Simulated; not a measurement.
# ZrB12, PBE: a self-consistent calculation at fixed positions

Program: an electronic-structure code (development build), plane waves with its own PAW datasets. The cell is strained, with displaced atoms. It was generated, and needn't be a real material.

## Input

Lengths are in Å, energies in eV and positions fractional. Keys for the starting density, mixing and convergence are left out.

```yaml
crystal:
  lattice:
    - [0.067076, 3.587481, 3.559205]
    - [3.662581, 0.039437, 3.586843]
    - [3.651407, 3.603945, 0.050612]
  atoms:
    - { symbol: Zr, position: [0.995143, 0.038578, 0.979943] }
    - { symbol: B, position: [0.843983, 0.505389, 0.505525] }
    - { symbol: B, position: [0.867889, 0.468948, 0.171592] }
    - { symbol: B, position: [0.525816, 0.810435, 0.160864] }
    - { symbol: B, position: [0.481106, 0.840249, 0.543983] }
    - { symbol: B, position: [0.155072, 0.50003, 0.509194] }
    - { symbol: B, position: [0.485378, 0.136148, 0.526022] }
    - { symbol: B, position: [0.525963, 0.142107, 0.811726] }
    - { symbol: B, position: [0.171167, 0.48801, 0.828022] }
    - { symbol: B, position: [0.165986, 0.807653, 0.512185] }
    - { symbol: B, position: [0.490609, 0.508705, 0.858783] }
    - { symbol: B, position: [0.484867, 0.530325, 0.178102] }
    - { symbol: B, position: [0.834675, 0.17315, 0.471155] }
kpoints:
  mp_grid: { grid: [5, 4, 5], shift: [0.0, 0.0, 0.0] }
magnetization:
  spin_polarized: false
scf:
  occupations: { method: fermi_dirac, width: 0.0749 }
  lower_state_search: "off"
hamiltonian:
  pseudopotentials: { kind: paw }
  xc: pbe
basis:
  ecutwfc: 420
```

## Result

- Free energy: -6053.8792 eV per cell, -465.6830 eV per atom (its zero depends on the PAW datasets)
- Energy extrapolated to zero smearing: -6053.8645 eV per cell
- Valence electrons: 48
- k-points at the start of the run: 51
- Spin: not polarised

Electrons near each atom are the smooth valence density's integral over a sphere (radii in Å: Zr 1.40, B 1.15). The spheres may overlap, only waves up to 11 Å⁻¹ are summed, and the values aren't ionic charges.

| Atom | Electrons |
|---|---|
| Zr 1 | 10.25 |
| B 2 | 3.66 |
| B 3 | 3.94 |
| B 4 | 3.73 |
| B 5 | 3.85 |
| B 6 | 4.07 |
| B 7 | 3.96 |
| B 8 | 3.74 |
| B 9 | 3.92 |
| B 10 | 3.76 |
| B 11 | 3.62 |
| B 12 | 3.87 |
| B 13 | 3.90 |

Long-wave Fourier components of the smooth valence density, as its integral over the cell times exp(-iG·r), in electrons:

| h k l | d, Å | Re | Im |
|---|---|---|---|
| 1 1 1 | 4.196 | 2.68 | -2.14 |
| 0 1 0 | 4.136 | 1.77 | -1.35 |
| 0 0 1 | 4.118 | 1.82 | 1.78 |
| 1 0 0 | 4.094 | 2.56 | -0.16 |
| 0 1 1 | 3.623 | 6.36 | 0.07 |
| 1 0 1 | 3.576 | 7.05 | 0.52 |
| 1 1 0 | 3.547 | 6.01 | -1.82 |
| 1 1 2 | 2.565 | 1.41 | 1.29 |
| 1 2 1 | 2.562 | 1.88 | -1.21 |
| 2 1 1 | 2.526 | 1.13 | -0.46 |
| 1 -1 0 | 2.525 | 0.43 | 2.53 |
| 0 1 -1 | 2.510 | 1.42 | -2.17 |
| 1 0 -1 | 2.507 | 1.14 | 0.45 |
| 1 2 2 | 2.202 | 5.76 | -1.51 |

This state isn't known to be the ground state.
